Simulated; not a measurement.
# S4K2Fe2, HSE06: a self-consistent calculation at fixed positions

Program: an electronic-structure code (development build), plane waves with its own PAW datasets. The cell is a known structure type with other elements put in, at an estimated volume. It was generated, and needn't be a real material.

## Input

Lengths are in Å, energies in eV and positions fractional. Keys for the starting density, mixing and convergence are left out.

```yaml
crystal:
  lattice:
    - [0.0, 0.0, 5.392381]
    - [7.093667, 0.0, 0.0]
    - [3.546834, 5.929629, -2.69619]
  atoms:
    - { symbol: S, position: [0.0, 0.244, 0.0] }
    - { symbol: S, position: [0.0, 0.756, 0.0] }
    - { symbol: K, position: [0.329, 0.671, 0.658] }
    - { symbol: K, position: [0.671, 0.329, 0.342] }
    - { symbol: Fe, position: [0.242, 0.0, 0.0] }
    - { symbol: Fe, position: [0.758, 0.0, 0.0] }
    - { symbol: S, position: [0.651, 0.849, 0.302] }
    - { symbol: S, position: [0.349, 0.151, 0.698] }
kpoints:
  mp_grid: { grid: [2, 2, 2], shift: [0, 0, 0] }
magnetization:
  spin_polarized: false
scf:
  occupations: { method: fermi_dirac }
hamiltonian:
  pseudopotentials: { kind: paw }
  xc: hse06
basis:
  ecutwfc: 420
```

## Result

The hybrid ran on the mesh above. Its free energy and density were then corrected to a 4×3×3 mesh, by adding the change that a PBE run showed between the two meshes.

- Free energy: -15648.2783 eV per cell, -1956.0348 eV per atom (its zero depends on the PAW datasets)
- Valence electrons: 74
- k-points at the start of the run: 5
- Spin: not polarised

Electrons near each atom are the smooth valence density's integral over a sphere (radii in Å: S 1.32, K 1.40, Fe 1.40). The spheres may overlap, only waves up to 11 Å⁻¹ are summed, and the values aren't ionic charges.

| Atom | Electrons |
|---|---|
| S 1 | 5.42 |
| S 2 | 5.42 |
| K 3 | 7.78 |
| K 4 | 7.78 |
| Fe 5 | 16.07 |
| Fe 6 | 16.07 |
| S 7 | 5.33 |
| S 8 | 5.33 |

Long-wave Fourier components of the smooth valence density, as the integral over the cell of the density times exp(-iG·r), in electrons:

| h k l | d, Å | Re | Im |
|---|---|---|---|
| 0 1 1 | 6.088 | 28.2 | 0.00 |
| 0 1 0 | 6.088 | 28.2 | 0.00 |
| 0 0 1 | 5.930 | 27.5 | 0.00 |
| 1 0 0 | 4.909 | -1.35 | 0.00 |
| 1 0 -1 | 4.909 | -1.35 | 0.00 |
| 1 -1 -1 | 4.293 | 6.23 | 0.00 |
| 1 1 0 | 4.293 | 6.23 | 0.00 |
| 0 2 1 | 3.547 | 35.9 | 0.00 |
| 1 1 1 | 3.477 | -2.60 | 0.00 |
| 1 1 -1 | 3.477 | -2.60 | 0.00 |
| 1 -1 0 | 3.477 | -2.60 | 0.00 |
| 1 -1 -2 | 3.477 | -2.60 | 0.00 |
| 0 1 2 | 3.453 | 29.8 | 0.00 |
| 0 1 -1 | 3.453 | 29.8 | 0.00 |

This state isn't known to be the ground state. Spin polarisation was switched off, and a magnetic state may lie much lower.
